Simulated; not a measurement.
# Co2Fe4O8, r2SCAN: a self-consistent calculation at fixed positions

Program: an electronic-structure code (development build), plane waves with its own PAW datasets. The cell is a known structure type with other elements put in, at an estimated volume. It was generated, and needn't be a real material.

## Input

Lengths are in Å, energies in eV and positions fractional. Keys for the starting density, mixing and convergence are left out.

```yaml
crystal:
  lattice:
    - [0.0, 4.068384, 4.068384]
    - [4.068384, 0.0, 4.068384]
    - [4.068384, 4.068384, 0.0]
  atoms:
    - { symbol: Co, position: [0.0, 0.0, 0.0] }
    - { symbol: Co, position: [0.25, 0.25, 0.25] }
    - { symbol: Fe, position: [0.625, 0.625, 0.625] }
    - { symbol: Fe, position: [0.125, 0.625, 0.625] }
    - { symbol: Fe, position: [0.625, 0.625, 0.125] }
    - { symbol: Fe, position: [0.625, 0.125, 0.625] }
    - { symbol: O, position: [0.375, 0.375, 0.375] }
    - { symbol: O, position: [0.375, 0.875, 0.875] }
    - { symbol: O, position: [0.375, 0.375, 0.875] }
    - { symbol: O, position: [0.875, 0.375, 0.875] }
    - { symbol: O, position: [0.875, 0.375, 0.375] }
    - { symbol: O, position: [0.875, 0.875, 0.875] }
    - { symbol: O, position: [0.375, 0.875, 0.375] }
    - { symbol: O, position: [0.875, 0.875, 0.375] }
kpoints:
  mp_grid: { grid: [4, 4, 4], shift: [0.0, 0.0, 0.0] }
magnetization:
  spin_polarized: false
scf:
  occupations: { method: fermi_dirac }
  lower_state_search: "off"
hamiltonian:
  pseudopotentials: { kind: paw }
  xc: r2scan
basis:
  ecutwfc: 500
```

## Result

- Free energy: -32747.4054 eV per cell, -2339.1004 eV per atom (its zero depends on the PAW datasets)
- Energy extrapolated to zero smearing: -32747.1508 eV per cell
- Valence electrons: 146
- k-points at the start of the run: 8
- Spin: not polarised

Electrons near each atom are the smooth valence density's integral over a sphere (radii in Å: Co 1.39, Fe 1.40, O 0.95). The spheres may overlap, only waves up to 11 Å⁻¹ are summed, and the values aren't ionic charges.

| Atom | Electrons |
|---|---|
| Co 1 | 18.35 |
| Co 2 | 18.35 |
| Fe 3 | 16.03 |
| Fe 4 | 16.03 |
| Fe 5 | 16.03 |
| Fe 6 | 16.03 |
| O 7 | 5.75 |
| O 8 | 5.75 |
| O 9 | 5.75 |
| O 10 | 5.75 |
| O 11 | 5.75 |
| O 12 | 5.75 |
| O 13 | 5.75 |
| O 14 | 5.75 |

Long-wave Fourier components of the smooth valence density, as its integral over the cell times exp(-iG·r), in electrons:

| h k l | d, Å | Re | Im |
|---|---|---|---|
| 0 0 1 | 4.698 | -4.61 | 4.61 |
| 0 1 0 | 4.698 | -4.61 | 4.61 |
| 1 0 0 | 4.698 | -4.61 | 4.61 |
| 1 1 1 | 4.698 | -4.61 | -4.61 |
| 1 2 1 | 2.877 | 24.3 | 0.00 |
| 2 1 1 | 2.877 | 24.3 | 0.00 |
| 0 1 -1 | 2.877 | 24.3 | 0.00 |
| 1 0 -1 | 2.877 | 24.3 | 0.00 |
| 1 1 2 | 2.877 | 24.3 | 0.00 |
| 1 -1 0 | 2.877 | 24.3 | 0.00 |
| 1 1 -1 | 2.453 | 25.3 | -25.3 |
| 1 2 0 | 2.453 | 25.3 | 25.3 |
| 1 2 2 | 2.453 | 25.3 | -25.3 |
| 2 1 0 | 2.453 | 25.3 | 25.3 |

This state isn't known to be the ground state.
